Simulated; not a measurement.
# PdHgCl6Cs, PBE: a self-consistent calculation at fixed positions

Program: an electronic-structure code (development build), plane waves with its own PAW datasets. The cell is a crystal's, with a point defect. It was generated, and needn't be a real material.

## Input

Lengths are in Å, energies in eV and positions fractional. Keys for the starting density, mixing and convergence are left out.

```yaml
crystal:
  lattice:
    - [0.191887, 7.462651, 0.161942]
    - [7.422219, 0.191887, -0.227259]
    - [3.973308, 3.708798, -5.625715]
  atoms:
    - { symbol: Pd, position: [0.962257, 0.994068, 0.997548] }
    - { symbol: Hg, position: [0.496425, 0.529416, 0.990175] }
    - { symbol: Cl, position: [0.300825, 0.268799, 0.434835] }
    - { symbol: Cl, position: [0.754912, 0.714856, 0.564064] }
    - { symbol: Cs, position: [0.727008, 0.261651, 0.520322] }
    - { symbol: Cl, position: [0.213202, 0.206296, 0.991571] }
    - { symbol: Cl, position: [0.20523, 0.783785, 0.017709] }
    - { symbol: Cl, position: [0.770099, 0.798666, 0.973084] }
    - { symbol: Cl, position: [0.771488, 0.231447, 0.973206] }
kpoints:
  mp_grid: { grid: [3, 3, 3], shift: [0.5, 0.0, 0.0] }
magnetization:
  spin_polarized: false
scf:
  occupations: { method: fermi_dirac }
  lower_state_search: "off"
hamiltonian:
  pseudopotentials: { kind: paw }
  xc: pbe
total_charge: 1
basis:
  ecutwfc: 420
```

## Result

- Free energy: -32941.9462 eV per cell, -3660.2162 eV per atom (its zero depends on the PAW datasets)
- Energy extrapolated to zero smearing: -32941.7290 eV per cell
- Valence electrons: 88
- k-points at the start of the run: 14
- Spin: not polarised

Electrons near each atom are the smooth valence density's integral over a sphere (radii in Å: Pd 1.40, Hg 1.40, Cl 1.28, Cs 1.40). The spheres may overlap, only waves up to 11 Å⁻¹ are summed, and the values aren't ionic charges.

| Atom | Electrons |
|---|---|
| Pd 1 | 17.26 |
| Hg 2 | 18.39 |
| Cl 3 | 6.05 |
| Cl 4 | 6.07 |
| Cs 5 | 6.66 |
| Cl 6 | 6.02 |
| Cl 7 | 6.10 |
| Cl 8 | 6.18 |
| Cl 9 | 6.16 |

Long-wave Fourier components of the smooth valence density, as its integral over the cell times exp(-iG·r), in electrons:

| h k l | d, Å | Re | Im |
|---|---|---|---|
| 0 1 1 | 6.354 | 3.35 | 9.55 |
| 1 0 0 | 6.330 | -0.13 | 10.5 |
| 1 0 1 | 6.071 | -2.74 | -3.12 |
| 0 1 0 | 6.001 | 1.52 | -2.89 |
| 0 0 1 | 5.581 | 38.2 | 3.63 |
| 1 1 1 | 5.398 | 37.3 | 0.76 |
| 1 -1 0 | 5.117 | 36.6 | 2.16 |
| 1 -1 -1 | 3.918 | 25.0 | 7.00 |
| 1 1 2 | 3.904 | 24.5 | 2.12 |
| 1 1 0 | 3.856 | 24.1 | 2.62 |
| 2 0 1 | 3.725 | 21.8 | 2.17 |
| 0 2 1 | 3.702 | 24.2 | -3.49 |
| 1 -1 1 | 3.640 | 22.9 | 8.94 |
| 0 1 2 | 3.410 | 7.51 | -1.21 |

This state isn't known to be the ground state.
